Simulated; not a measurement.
# YGa2, PBE: a self-consistent calculation at fixed positions

Program: an electronic-structure code (development build), plane waves with its own PAW datasets. The cell is a known structure type with other elements put in, at an estimated volume. It was generated, and needn't be a real material.

## Input

Lengths are in Å, energies in eV and positions fractional. Keys for the starting density, mixing and convergence are left out.

```yaml
crystal:
  lattice:
    - [0.0, 3.043804, 3.043804]
    - [3.043804, 0.0, 3.043804]
    - [3.043804, 3.043804, 0.0]
  atoms:
    - { symbol: "Y", position: [0.0, 0.0, 0.0] }
    - { symbol: Ga, position: [0.25, 0.25, 0.25] }
    - { symbol: Ga, position: [0.75, 0.75, 0.75] }
kpoints:
  mp_grid: { grid: [5, 5, 5], shift: [0.0, 0.0, 0.0] }
magnetization:
  spin_polarized: false
scf:
  occupations: { method: fermi_dirac, width: 0.0298 }
  lower_state_search: "off"
hamiltonian:
  pseudopotentials: { kind: paw }
  xc: pbe
basis:
  ecutwfc: 420
```

## Result

- Free energy: -11413.6990 eV per cell, -3804.5663 eV per atom (its zero depends on the PAW datasets)
- Energy extrapolated to zero smearing: -11413.6946 eV per cell
- Valence electrons: 37
- k-points at the start of the run: 10
- Spin: not polarised

Electrons near each atom are the smooth valence density's integral over a sphere (radii in Å: Y 1.40, Ga 1.40). The spheres may overlap, only waves up to 11 Å⁻¹ are summed, and the values aren't ionic charges.

| Atom | Electrons |
|---|---|
| Y 1 | 9.51 |
| Ga 2 | 12.25 |
| Ga 3 | 12.25 |

Long-wave Fourier components of the smooth valence density, as its integral over the cell times exp(-iG·r), in electrons:

| h k l | d, Å | Re | Im |
|---|---|---|---|
| 0 0 1 | 3.515 | 6.21 | 0.00 |
| 0 1 0 | 3.515 | 6.21 | 0.00 |
| 1 0 0 | 3.515 | 6.21 | 0.00 |
| 1 1 1 | 3.515 | 6.21 | 0.00 |
| 0 1 1 | 3.044 | -12.9 | 0.00 |
| 1 0 1 | 3.044 | -12.9 | 0.00 |
| 1 1 0 | 3.044 | -12.9 | 0.00 |
| 0 1 -1 | 2.152 | 17.9 | 0.00 |
| 1 0 -1 | 2.152 | 17.9 | 0.00 |
| 1 1 2 | 2.152 | 17.9 | 0.00 |
| 1 2 1 | 2.152 | 17.9 | 0.00 |
| 1 -1 0 | 2.152 | 17.9 | 0.00 |
| 2 1 1 | 2.152 | 17.9 | 0.00 |
| 0 1 2 | 1.835 | 2.32 | 0.00 |

This state isn't known to be the ground state.
